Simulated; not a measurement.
# In5CoHo, r2SCAN: a self-consistent calculation at fixed positions

Program: an electronic-structure code (development build), plane waves with its own PAW datasets. The cell is a slab in vacuum. It was generated, and needn't be a real material.

## Input

Lengths are in Å, energies in eV and positions fractional. Keys for the starting density, mixing and convergence are left out.

```yaml
crystal:
  lattice:
    - [4.37931, 0.0, 0.0]
    - [0.290043, 7.328114, 0.0]
    - [0.0, 0.0, 19.50163581]
  atoms:
    - { symbol: In, position: [0.520908, 0.327557, 0.44634039] }
    - { symbol: In, position: [0.028379, 0.316832, 0.56413913] }
    - { symbol: In, position: [0.507899, 0.705851, 0.44771886] }
    - { symbol: In, position: [0.95203, 0.729814, 0.56127729] }
    - { symbol: Co, position: [0.969458, 0.520462, 0.43586087] }
    - { symbol: In, position: [0.401827, 0.019699, 0.55664792] }
    - { symbol: Ho, position: [0.015366, 0.031143, 0.44600265] }
kpoints:
  mp_grid: { grid: [4, 3, 1], shift: [0.5, 0.0, 0.0] }
magnetization:
  spin_polarized: false
scf:
  occupations: { method: fermi_dirac, width: 0.0299 }
hamiltonian:
  pseudopotentials: { kind: paw }
  xc: r2scan
efield:
  axis: 3
  dipole_correction: true
  amplitude: -0.182
basis:
  ecutwfc: 500
```

## Result

- Free energy: -44515.1996 eV per cell, -6359.3142 eV per atom (its zero depends on the PAW datasets)
- Energy extrapolated to zero smearing: -44515.1532 eV per cell
- Valence electrons: 103
- k-points at the start of the run: 6
- Spin: not polarised

Electrons near each atom are the smooth valence density's integral over a sphere (radii in Å: In 1.40, Co 1.39, Ho 1.40). The spheres may overlap, only waves up to 11 Å⁻¹ are summed, and the values aren't ionic charges.

| Atom | Electrons |
|---|---|
| In 1 | 11.64 |
| In 2 | 11.45 |
| In 3 | 11.63 |
| In 4 | 11.42 |
| Co 5 | 16.56 |
| In 6 | 11.57 |
| Ho 7 | 18.97 |

Long-wave Fourier components of the smooth valence density, as its integral over the cell times exp(-iG·r), in electrons:

| h k l | d, Å | Re | Im |
|---|---|---|---|
| 0 0 1 | 19.502 | -94.9 | -7.52 |
| 0 0 2 | 9.751 | 72.6 | 14.1 |
| 0 1 0 | 7.328 | -0.70 | -1.24 |
| 0 1 1 | 6.860 | 0.34 | 5.62 |
| 0 1 -1 | 6.860 | 0.09 | -3.40 |
| 0 0 3 | 6.500 | -41.9 | -18.9 |
| 0 1 2 | 5.858 | 0.89 | -8.80 |
| 0 1 -2 | 5.858 | 1.19 | 7.28 |
| 0 0 4 | 4.875 | 9.58 | 21.4 |
| 0 1 3 | 4.863 | -2.57 | 10.2 |
| 0 1 -3 | 4.863 | -2.65 | -9.60 |
| 1 0 0 | 4.376 | 22.3 | -1.48 |
| 1 0 1 | 4.270 | -17.6 | 1.26 |
| 1 0 -1 | 4.270 | -22.9 | 1.56 |

This state isn't known to be the ground state.
